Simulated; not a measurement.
# Ti2ErSb2, a composed functional: a self-consistent calculation at fixed positions

Program: an electronic-structure code (development build), plane waves with its own PAW datasets. The cell is a known structure type with other elements put in, then strained and with its atoms displaced. It was generated, and needn't be a real material.

## Input

Lengths are in Å, energies in eV and positions fractional. Keys for the starting density, mixing and convergence are left out.

```yaml
crystal:
  lattice:
    - [-0.018878, 4.475972, -0.011236]
    - [4.609362, -0.018878, -0.006578]
    - [2.303124, 2.24201, -5.438568]
  atoms:
    - { symbol: Ti, position: [0.718013, 0.295776, 0.508249] }
    - { symbol: Ti, position: [0.272387, 0.804175, 0.440363] }
    - { symbol: Er, position: [0.949397, 0.980874, 0.044995] }
    - { symbol: Sb, position: [0.356027, 0.417744, 0.208654] }
    - { symbol: Sb, position: [0.58578, 0.667353, 0.75695] }
kpoints:
  mp_grid: { grid: [4, 4, 4], shift: [0.0, 0.5, 0.5] }
magnetization:
  spin_polarized: false
scf:
  occupations: { method: fermi_dirac }
  lower_state_search: "off"
hamiltonian:
  pseudopotentials: { kind: paw }
  xc: { exchange: { pbe: 0.28, slater: 0.72 }, correlation: lyp }
basis:
  ecutwfc: 420
```

## Result

- Free energy: -29419.0620 eV per cell, -5883.8124 eV per atom (its zero depends on the PAW datasets)
- Energy extrapolated to zero smearing: -29418.7399 eV per cell
- Valence electrons: 76
- k-points at the start of the run: 32
- Spin: not polarised

Electrons near each atom are the smooth valence density's integral over a sphere (radii in Å: Ti 1.40, Er 1.40, Sb 1.40). The spheres may overlap, only waves up to 11 Å⁻¹ are summed, and the values aren't ionic charges.

| Atom | Electrons |
|---|---|
| Ti 1 | 10.94 |
| Ti 2 | 11.00 |
| Er 3 | 20.01 |
| Sb 4 | 13.59 |
| Sb 5 | 13.52 |

Long-wave Fourier components of the smooth valence density, as its integral over the cell times exp(-iG·r), in electrons:

| h k l | d, Å | Re | Im |
|---|---|---|---|
| 0 0 1 | 5.430 | 2.33 | -8.08 |
| 0 1 1 | 4.247 | 2.74 | -0.49 |
| 0 1 0 | 4.238 | 2.44 | 6.17 |
| 1 0 1 | 4.145 | 0.20 | -4.42 |
| 1 0 0 | 4.131 | -3.08 | 2.28 |
| 1 -1 0 | 3.224 | 17.5 | 6.03 |
| 1 1 1 | 3.198 | 18.4 | 4.69 |
| 0 1 2 | 2.851 | 15.1 | -6.53 |
| 0 1 -1 | 2.843 | 19.3 | 3.34 |
| 1 0 2 | 2.821 | 24.8 | 1.20 |
| 1 0 -1 | 2.808 | 25.6 | 7.85 |
| 1 -1 1 | 2.774 | 26.9 | 6.20 |
| 1 -1 -1 | 2.771 | 28.1 | 9.84 |
| 1 1 2 | 2.762 | 30.8 | -0.71 |

This state isn't known to be the ground state.
